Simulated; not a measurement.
# Ag3Tb3Sn3, PBE: a self-consistent calculation at fixed positions

Program: an electronic-structure code (development build), plane waves with its own PAW datasets. The cell is a known structure type with other elements put in, then strained and with its atoms displaced. It was generated, and needn't be a real material.

## Input

Lengths are in Å, energies in eV and positions fractional. Keys for the starting density, mixing and convergence are left out.

```yaml
crystal:
  lattice:
    - [7.443734, 0.001579, -0.000498]
    - [-3.720499, 6.44957, 0.008896]
    - [-0.000288, 0.005779, 4.316213]
  atoms:
    - { symbol: Ag, position: [0.985208, 0.95519, 0.006425] }
    - { symbol: Tb, position: [0.590709, 0.009808, 0.957431], spin: 6.0 }
    - { symbol: Tb, position: [0.375144, 0.394047, 0.022985], spin: -6.0 }
    - { symbol: Tb, position: [0.992548, 0.588623, 0.065707], spin: 6.0 }
    - { symbol: Sn, position: [0.30596, 0.998247, 0.491036] }
    - { symbol: Sn, position: [0.772084, 0.745911, 0.445794] }
    - { symbol: Sn, position: [0.023759, 0.2689, 0.488912] }
    - { symbol: Ag, position: [0.321165, 0.7028, 0.430067] }
    - { symbol: Ag, position: [0.673565, 0.353194, 0.5084] }
kpoints:
  mp_grid: { grid: [3, 3, 4], shift: [0.0, 0.0, 0.5] }
magnetization:
  spin_polarized: true
scf:
  occupations: { method: fermi_dirac, width: 0.0232 }
hamiltonian:
  pseudopotentials: { kind: paw }
  xc: pbe
basis:
  ecutwfc: 420
```

## Result

- Free energy: -70676.5821 eV per cell, -7852.9536 eV per atom (its zero depends on the PAW datasets)
- Energy extrapolated to zero smearing: -70676.5700 eV per cell
- Valence electrons: 156
- k-points at the start of the run: 18
- Spin: collinear
- Total spin moment of the cell: about 6.0 μB

Electrons near each atom are the smooth valence density's integral over a sphere (radii in Å: Ag 1.40, Tb 1.40, Sn 1.40). The spheres may overlap, only waves up to 11 Å⁻¹ are summed, and the values aren't ionic charges. The spin moments are the program's own, from other spheres that don't overlap.

| Atom | Electrons | Spin moment, μB |
|---|---|---|
| Ag 1 | 18.29 | 0.00 |
| Tb 2 | 16.77 | 5.79 |
| Tb 3 | 16.72 | -5.79 |
| Tb 4 | 16.88 | 5.80 |
| Sn 5 | 12.62 | 0.00 |
| Sn 6 | 12.45 | -0.01 |
| Sn 7 | 12.33 | 0.00 |
| Ag 8 | 18.49 | 0.01 |
| Ag 9 | 18.29 | 0.00 |

Long-wave Fourier components of the smooth valence density, as its integral over the cell times exp(-iG·r), in electrons:

| h k l | d, Å | Re | Im |
|---|---|---|---|
| 0 1 0 | 6.450 | 0.94 | 5.24 |
| 1 0 0 | 6.449 | 2.16 | -1.84 |
| 1 -1 0 | 6.446 | -6.78 | -7.75 |
| 0 0 1 | 4.316 | -3.34 | -15.3 |
| 1 1 0 | 3.724 | 5.68 | 11.0 |
| 1 -2 0 | 3.723 | 6.35 | 9.39 |
| 2 -1 0 | 3.722 | 27.0 | -0.73 |
| 0 1 1 | 3.592 | 20.9 | 10.7 |
| 1 0 1 | 3.589 | 4.59 | -6.11 |
| 1 -1 -1 | 3.589 | 15.7 | 3.09 |
| 1 0 -1 | 3.585 | 17.6 | 5.99 |
| 1 -1 1 | 3.584 | 15.4 | 3.18 |
| 0 1 -1 | 3.583 | -0.79 | -8.92 |
| 0 2 0 | 3.225 | 8.36 | 13.7 |

This state isn't known to be the ground state. An open f shell has many self-consistent states, and a run often ends in a higher one.
